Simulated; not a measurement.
# S4HgBi2, Hartree-Fock: a self-consistent calculation at fixed positions

Program: an electronic-structure code (development build), plane waves with its own PAW datasets. The cell is a known structure type with other elements put in, at an estimated volume. It was generated, and needn't be a real material.

## Input

Lengths are in Å, energies in eV and positions fractional. Keys for the starting density, mixing and convergence are left out.

```yaml
crystal:
  lattice:
    - [0.0, 6.003409, 0.0]
    - [6.003409, 0.0, 0.0]
    - [3.001705, 3.001705, -5.567504]
  atoms:
    - { symbol: S, position: [0.37, 0.38, 0.74] }
    - { symbol: S, position: [0.62, 0.11, 0.26] }
    - { symbol: S, position: [0.89, 0.88, 0.74] }
    - { symbol: S, position: [0.12, 0.63, 0.26] }
    - { symbol: Hg, position: [0.5, 0.5, 0.0] }
    - { symbol: Bi, position: [0.75, 0.25, 0.5] }
    - { symbol: Bi, position: [0.0, 0.0, 0.0] }
kpoints:
  mp_grid: { grid: [2, 2, 2], shift: [0, 0, 0] }
magnetization:
  spin_polarized: false
scf:
  occupations: { method: gaussian, width: 0.0349 }
hamiltonian:
  pseudopotentials: { kind: paw }
  xc: hf
basis:
  ecutwfc: 420
```

## Result

The hybrid ran on the mesh above. Its free energy and density were then corrected to a 4×4×3 mesh, by adding the change that a PBE run showed between the two meshes.

- Free energy: -41752.1525 eV per cell, -5964.5932 eV per atom (its zero depends on the PAW datasets)
- Valence electrons: 74
- k-points at the start of the run: 4
- Spin: not polarised

Electrons near each atom are the smooth valence density's integral over a sphere (radii in Å: S 1.32, Hg 1.40, Bi 1.40). The spheres may overlap, only waves up to 11 Å⁻¹ are summed, and the values aren't ionic charges.

| Atom | Electrons |
|---|---|
| S 1 | 5.47 |
| S 2 | 5.47 |
| S 3 | 5.47 |
| S 4 | 5.47 |
| Hg 5 | 18.44 |
| Bi 6 | 12.73 |
| Bi 7 | 12.73 |

Long-wave Fourier components of the smooth valence density, as its integral over the cell times exp(-iG·r), in electrons:

| h k l | d, Å | Re | Im |
|---|---|---|---|
| 0 0 1 | 5.567 | 15.8 | 0.00 |
| 0 1 0 | 5.284 | -4.80 | -11.1 |
| 1 0 0 | 5.284 | -4.80 | 11.1 |
| 0 1 1 | 5.284 | -4.80 | 11.1 |
| 1 0 1 | 5.284 | -4.80 | -11.1 |
| 1 1 1 | 4.245 | 15.3 | 0.00 |
| 1 -1 0 | 4.245 | 15.3 | 0.00 |
| 1 1 0 | 3.376 | 31.1 | 13.0 |
| 1 -1 1 | 3.376 | 31.1 | 13.0 |
| 1 -1 -1 | 3.376 | 31.1 | -13.0 |
| 1 1 2 | 3.376 | 31.1 | -13.0 |
| 1 0 -1 | 3.157 | -5.04 | -8.34 |
| 0 1 2 | 3.157 | -5.04 | -8.34 |
| 0 1 -1 | 3.157 | -5.04 | 8.34 |

This state isn't known to be the ground state.
